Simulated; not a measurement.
# Cl6Ru2, PBE: a self-consistent calculation at fixed positions

Program: an electronic-structure code (development build), plane waves with its own PAW datasets. The cell matches entry 1539543 of the Crystallography Open Database, at 1.027 times its volume per atom.

## Input

Lengths are in Å, energies in eV and positions fractional. Keys for the starting density, mixing and convergence are left out.

```yaml
crystal:
  lattice:
    - [6.179235, 0.0, 0.0]
    - [-3.089618, 5.351379, 0.0]
    - [0.0, 0.0, 5.703056]
  atoms:
    - { symbol: Cl, position: [0.31, 0.0, 0.25] }
    - { symbol: Cl, position: [0.31, 0.31, 0.75] }
    - { symbol: Cl, position: [0.0, 0.31, 0.25] }
    - { symbol: Cl, position: [0.69, 0.0, 0.75] }
    - { symbol: Cl, position: [0.69, 0.69, 0.25] }
    - { symbol: Cl, position: [0.0, 0.69, 0.75] }
    - { symbol: Ru, position: [0.0, 0.0, 0.0] }
    - { symbol: Ru, position: [0.0, 0.0, 0.5] }
kpoints:
  mp_grid: { grid: [4, 4, 3], shift: [0.0, 0.0, 0.0] }
magnetization:
  spin_polarized: false
scf:
  occupations: { method: fermi_dirac }
  lower_state_search: "off"
hamiltonian:
  pseudopotentials: { kind: paw }
  xc: pbe
basis:
  ecutwfc: 420
```

## Result

- Free energy: -18238.7177 eV per cell, -2279.8397 eV per atom (its zero depends on the PAW datasets)
- Energy extrapolated to zero smearing: -18238.6002 eV per cell
- Valence electrons: 74
- k-points at the start of the run: 8
- Spin: not polarised

Electrons near each atom are the smooth valence density's integral over a sphere (radii in Å: Cl 1.28, Ru 1.40). The spheres may overlap, only waves up to 11 Å⁻¹ are summed, and the values aren't ionic charges.

| Atom | Electrons |
|---|---|
| Cl 1 | 6.22 |
| Cl 2 | 6.22 |
| Cl 3 | 6.22 |
| Cl 4 | 6.22 |
| Cl 5 | 6.22 |
| Cl 6 | 6.22 |
| Ru 7 | 15.18 |
| Ru 8 | 15.18 |

Long-wave Fourier components of the smooth valence density, as the integral over the cell of the density times exp(-iG·r), in electrons:

| h k l | d, Å | Re | Im |
|---|---|---|---|
| 1 -1 0 | 5.351 | 29.6 | 0.00 |
| 0 1 0 | 5.351 | 29.6 | 0.00 |
| 1 0 0 | 5.351 | 29.6 | 0.00 |
| 1 1 0 | 3.090 | 9.16 | 0.00 |
| 1 -2 0 | 3.090 | 9.16 | 0.00 |
| 2 -1 0 | 3.090 | 9.16 | 0.00 |
| 0 0 2 | 2.852 | -1.15 | 0.00 |
| 1 1 1 | 2.717 | -14.9 | 0.00 |
| 1 1 -1 | 2.717 | 14.9 | 0.00 |
| 1 -2 1 | 2.717 | -14.9 | 0.00 |
| 1 -2 -1 | 2.717 | 14.9 | 0.00 |
| 2 -1 1 | 2.717 | 14.9 | 0.00 |
| 2 -1 -1 | 2.717 | -14.9 | 0.00 |
| 2 -2 0 | 2.676 | 14.1 | 0.00 |

This state isn't known to be the ground state.
